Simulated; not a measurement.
# RuYb, LDA with spin-orbit coupling: a self-consistent calculation at fixed positions

Program: an electronic-structure code (development build), plane waves with its own PAW datasets. The cell is a known structure type with other elements put in, then strained and with its atoms displaced. It was generated, and needn't be a real material.

## Input

Lengths are in Å, energies in eV and positions fractional. Keys for the starting density, mixing and convergence are left out.

```yaml
crystal:
  lattice:
    - [3.267956, -0.087521, 0.167726]
    - [-0.087521, 3.30148, 0.023192]
    - [0.167726, 0.023192, 3.277041]
  atoms:
    - { symbol: Ru, position: [0.499158, 0.499097, 0.504941], spin: 2, spin_axis: [0.05111, 0.00707, 0.99867] }
    - { symbol: Yb, position: [0.006721, 0.010161, 0.996109], spin: 1, spin_axis: [0.05111, 0.00707, 0.99867] }
kpoints:
  mp_grid: { grid: [6, 6, 6], shift: [0.0, 0.0, 0.0] }
magnetization:
  noncollinear: true
  spin_orbit: true
scf:
  occupations: { method: fermi_dirac }
hamiltonian:
  pseudopotentials: { kind: paw_fr }
  xc: lda
basis:
  ecutwfc: 420
```

## Result

- Free energy: -19335.9508 eV per cell, -9667.9754 eV per atom (its zero depends on the PAW datasets)
- Energy extrapolated to zero smearing: -19335.8575 eV per cell
- Valence electrons: 40
- k-points at the start of the run: 216
- Spin: spinor wavefunctions, with every site's spin moment under 0.01 μB

Electrons near each atom are the smooth valence density's integral over a sphere (radii in Å: Ru 1.40, Yb 1.40). The spheres may overlap, only waves up to 11 Å⁻¹ are summed, and the values aren't ionic charges.

| Atom | Electrons |
|---|---|
| Ru 1 | 15.21 |
| Yb 2 | 22.41 |

Long-wave Fourier components of the smooth valence density, as its integral over the cell times exp(-iG·r), in electrons:

| h k l | d, Å | Re | Im |
|---|---|---|---|
| 0 1 0 | 3.298 | 6.76 | -1.17 |
| 0 0 1 | 3.264 | 6.79 | 0.75 |
| 1 0 0 | 3.252 | 6.77 | -0.79 |
| 1 0 1 | 2.432 | 21.8 | -0.45 |
| 1 -1 0 | 2.381 | 21.4 | 0.30 |
| 0 1 1 | 2.341 | 21.0 | -0.72 |
| 0 1 -1 | 2.299 | 20.5 | -0.92 |
| 1 1 0 | 2.255 | 20.1 | -1.32 |
| 1 0 -1 | 2.193 | 19.5 | -0.61 |
| 1 -1 1 | 1.983 | 6.00 | 0.71 |
| 1 1 1 | 1.932 | 5.90 | -0.82 |
| 1 -1 -1 | 1.869 | 5.82 | -0.19 |
| 1 1 -1 | 1.786 | 5.58 | -1.53 |
| 0 2 0 | 1.649 | 13.0 | -1.12 |

This state isn't known to be the ground state.
